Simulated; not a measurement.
# Tb2S6La2, LDA: a self-consistent calculation at fixed positions

Program: an electronic-structure code (development build), plane waves with its own PAW datasets. The cell is a known structure type with other elements put in, then strained and with its atoms displaced. It was generated, and needn't be a real material.

## Input

Lengths are in Å, energies in eV and positions fractional. Keys for the starting density, mixing and convergence are left out.

```yaml
crystal:
  lattice:
    - [3.96172, 7.9e-05, -0.000215]
    - [1.980734, -6.378001, -8.1e-05]
    - [0.000522, 4.0e-05, -9.606576]
  atoms:
    - { symbol: Tb, position: [0.002093, 0.978511, 0.985519] }
    - { symbol: Tb, position: [0.016194, 0.008115, 0.494639] }
    - { symbol: S, position: [0.391864, 0.270788, 0.928757] }
    - { symbol: S, position: [0.66187, 0.699637, 0.441937] }
    - { symbol: S, position: [0.645833, 0.695659, 0.073614] }
    - { symbol: S, position: [0.392519, 0.272247, 0.56015] }
    - { symbol: S, position: [0.057426, 0.839342, 0.719388] }
    - { symbol: S, position: [0.98142, 0.155833, 0.254566] }
    - { symbol: La, position: [0.712268, 0.493038, 0.745297] }
    - { symbol: La, position: [0.200402, 0.496516, 0.248509] }
kpoints:
  mp_grid: { grid: [5, 3, 2], shift: [0.0, 0.5, 0.5] }
magnetization:
  spin_polarized: false
scf:
  occupations: { method: fermi_dirac }
  lower_state_search: "off"
hamiltonian:
  pseudopotentials: { kind: paw }
  xc: lda
basis:
  ecutwfc: 420
```

## Result

- Free energy: -36847.3811 eV per cell, -3684.7381 eV per atom (its zero depends on the PAW datasets)
- Energy extrapolated to zero smearing: -36846.5356 eV per cell
- Valence electrons: 96
- k-points at the start of the run: 15
- Spin: not polarised

Electrons near each atom are the smooth valence density's integral over a sphere (radii in Å: Tb 1.40, S 1.32, La 1.40). The spheres may overlap, only waves up to 11 Å⁻¹ are summed, and the values aren't ionic charges.

| Atom | Electrons |
|---|---|
| Tb 1 | 16.85 |
| Tb 2 | 17.06 |
| S 3 | 5.32 |
| S 4 | 5.29 |
| S 5 | 5.34 |
| S 6 | 5.35 |
| S 7 | 5.42 |
| S 8 | 5.40 |
| La 9 | 8.14 |
| La 10 | 8.20 |

Long-wave Fourier components of the smooth valence density, as its integral over the cell times exp(-iG·r), in electrons:

| h k l | d, Å | Re | Im |
|---|---|---|---|
| 0 0 1 | 9.607 | -1.89 | 0.88 |
| 0 1 0 | 6.378 | 17.1 | 0.45 |
| 0 1 -1 | 5.314 | -0.02 | 0.67 |
| 0 1 1 | 5.314 | -1.16 | 3.63 |
| 0 0 2 | 4.803 | 19.4 | 1.62 |
| 0 1 -2 | 3.837 | 29.9 | -1.97 |
| 0 1 2 | 3.837 | 33.7 | 4.79 |
| 1 0 0 | 3.784 | 24.4 | -0.85 |
| 1 1 0 | 3.783 | 23.6 | -0.66 |
| 1 0 1 | 3.520 | -4.99 | -1.91 |
| 1 1 1 | 3.520 | 0.05 | 7.71 |
| 1 0 -1 | 3.520 | 3.50 | 3.82 |
| 1 1 -1 | 3.520 | -0.53 | -1.32 |
| 0 0 3 | 3.202 | 0.39 | 2.61 |

This state isn't known to be the ground state.
